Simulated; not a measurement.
# Ba4Pd2O6, a composed functional: a self-consistent calculation at fixed positions

Program: an electronic-structure code (development build), plane waves with its own PAW datasets. The cell is a slab in vacuum. It was generated, and needn't be a real material.

## Input

Lengths are in Å, energies in eV and positions fractional. Keys for the starting density, mixing and convergence are left out.

```yaml
crystal:
  lattice:
    - [3.825321, 0.0, 0.0]
    - [-0.002222, -4.068883, 0.0]
    - [0.0, 0.0, 28.54364727]
  atoms:
    - { symbol: Ba, position: [0.120054, 0.89251, 0.47530797], spin: 0.0 }
    - { symbol: Ba, position: [0.572334, 0.417583, 0.70221045], spin: 0.0 }
    - { symbol: Ba, position: [0.561348, 0.442368, 0.363276], spin: 0.0 }
    - { symbol: Ba, position: [0.029779, 0.950341, 0.59968047], spin: 0.0 }
    - { symbol: Pd, position: [0.082869, 0.927629, 0.30497867], spin: 1.0 }
    - { symbol: Pd, position: [0.566644, 0.420159, 0.53188664], spin: 1.0 }
    - { symbol: O, position: [0.054024, 0.439919, 0.29778956], spin: 0.0 }
    - { symbol: O, position: [0.651457, 0.048156, 0.53451856], spin: 0.0 }
    - { symbol: O, position: [0.038304, 0.962945, 0.3616707], spin: 0.0 }
    - { symbol: O, position: [0.585654, 0.428913, 0.60923915], spin: 0.0 }
    - { symbol: O, position: [0.587587, 0.44364, 0.46151024], spin: 0.0 }
    - { symbol: O, position: [0.114745, 0.911426, 0.69857383], spin: 0.0 }
kpoints:
  mp_grid: { grid: [5, 5, 1], shift: [0.5, 0.0, 0.0] }
magnetization:
  spin_polarized: true
scf:
  occupations: { method: fermi_dirac, width: 0.0131 }
hamiltonian:
  pseudopotentials: { kind: paw }
  xc:
    exchange: { pbe: { weight: 1.0, kappa: 0.498, mu: 0.1793 } }
    correlation: pbe
efield:
  axis: 3
  dipole_correction: true
basis:
  ecutwfc: 420
```

## Result

- Free energy: -40858.6164 eV per cell, -3404.8847 eV per atom (its zero depends on the PAW datasets)
- Energy extrapolated to zero smearing: -40858.6153 eV per cell
- Valence electrons: 112
- k-points at the start of the run: 13
- Spin: collinear
- Total spin moment of the cell: about 0.1 μB

Electrons near each atom are the smooth valence density's integral over a sphere (radii in Å: Ba 1.40, Pd 1.40, O 0.95). The spheres may overlap, only waves up to 11 Å⁻¹ are summed, and the values aren't ionic charges. The spin moments are the program's own, from other spheres that don't overlap.

| Atom | Electrons | Spin moment, μB |
|---|---|---|
| Ba 1 | 7.47 | 0.00 |
| Ba 2 | 7.38 | 0.00 |
| Ba 3 | 7.44 | 0.00 |
| Ba 4 | 7.47 | 0.00 |
| Pd 5 | 18.19 | 0.01 |
| Pd 6 | 18.65 | 0.01 |
| O 7 | 5.58 | 0.01 |
| O 8 | 6.14 | 0.00 |
| O 9 | 5.89 | 0.01 |
| O 10 | 5.56 | 0.00 |
| O 11 | 5.59 | 0.00 |
| O 12 | 5.51 | 0.00 |

Long-wave Fourier components of the smooth valence density, as its integral over the cell times exp(-iG·r), in electrons:

| h k l | d, Å | Re | Im |
|---|---|---|---|
| 0 0 1 | 28.544 | -74.5 | -8.03 |
| 0 0 2 | 14.272 | 6.52 | 2.23 |
| 0 0 3 | 9.514 | 18.1 | 14.9 |
| 0 0 4 | 7.136 | 9.75 | -26.4 |
| 0 0 5 | 5.709 | -34.8 | 20.4 |
| 0 0 6 | 4.757 | 20.1 | -3.91 |
| 0 0 7 | 4.078 | 9.02 | -6.00 |
| 0 1 0 | 4.069 | -0.10 | -3.63 |
| 0 1 1 | 4.028 | 9.78 | -2.14 |
| 0 1 -1 | 4.028 | -0.78 | 13.7 |
| 0 1 2 | 3.913 | -17.9 | -2.38 |
| 0 1 -2 | 3.913 | -6.17 | -15.7 |
| 1 0 0 | 3.825 | 0.72 | 1.58 |
| 1 0 1 | 3.791 | 0.50 | -25.7 |

This state isn't known to be the ground state.
